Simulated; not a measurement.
# O3BaZr, BLYP: a self-consistent calculation at fixed positions

Program: an electronic-structure code (development build), plane waves with its own PAW datasets. The cell is strained, with displaced atoms. It was generated, and needn't be a real material.

## Input

Lengths are in Å, energies in eV and positions fractional. Keys for the starting density, mixing and convergence are left out.

```yaml
crystal:
  lattice:
    - [4.013412, -0.035477, -0.00246]
    - [-0.035477, 4.017076, -0.066462]
    - [-0.00246, -0.066462, 4.138212]
  atoms:
    - { symbol: O, position: [0.996248, 0.498237, 0.49655] }
    - { symbol: O, position: [0.489774, 0.997001, 0.499709] }
    - { symbol: O, position: [0.488454, 0.499801, 0.991964] }
    - { symbol: Ba, position: [0.994434, 0.009025, 0.017366] }
    - { symbol: Zr, position: [0.503298, 0.479029, 0.526219] }
kpoints:
  mp_grid: { grid: [5, 5, 4], shift: [0.5, 0.5, 0.5] }
magnetization:
  spin_polarized: false
scf:
  occupations: { method: fermi_dirac }
  lower_state_search: "off"
hamiltonian:
  pseudopotentials: { kind: paw }
  xc: blyp
basis:
  ecutwfc: 420
```

## Result

- Free energy: -11881.3709 eV per cell, -2376.2742 eV per atom (its zero depends on the PAW datasets)
- Energy extrapolated to zero smearing: -11881.3709 eV per cell
- Valence electrons: 40
- k-points at the start of the run: 50
- Spin: not polarised

Electrons near each atom are the smooth valence density's integral over a sphere (radii in Å: O 0.95, Ba 1.40, Zr 1.40). The spheres may overlap, only waves up to 11 Å⁻¹ are summed, and the values aren't ionic charges.

| Atom | Electrons |
|---|---|
| O 1 | 5.84 |
| O 2 | 5.84 |
| O 3 | 5.82 |
| Ba 4 | 7.45 |
| Zr 5 | 11.00 |

Long-wave Fourier components of the smooth valence density, as its integral over the cell times exp(-iG·r), in electrons:

| h k l | d, Å | Re | Im |
|---|---|---|---|
| 0 0 1 | 4.136 | -7.66 | 0.85 |
| 0 1 0 | 4.015 | -7.62 | -1.28 |
| 1 0 0 | 4.013 | -7.65 | -0.25 |
| 0 1 -1 | 2.929 | 4.29 | 1.98 |
| 1 0 -1 | 2.883 | 4.29 | 1.45 |
| 1 0 1 | 2.878 | 4.30 | -1.75 |
| 1 -1 0 | 2.864 | 4.23 | -0.52 |
| 0 1 1 | 2.835 | 4.19 | -0.87 |
| 1 1 0 | 2.813 | 4.12 | 0.36 |
| 1 -1 1 | 2.379 | 9.22 | 2.13 |
| 1 1 -1 | 2.353 | 9.05 | -0.58 |
| 1 -1 -1 | 2.331 | 8.74 | 0.52 |
| 1 1 1 | 2.301 | 8.57 | 0.98 |
| 0 0 2 | 2.068 | 14.1 | -0.84 |

This state isn't known to be the ground state.
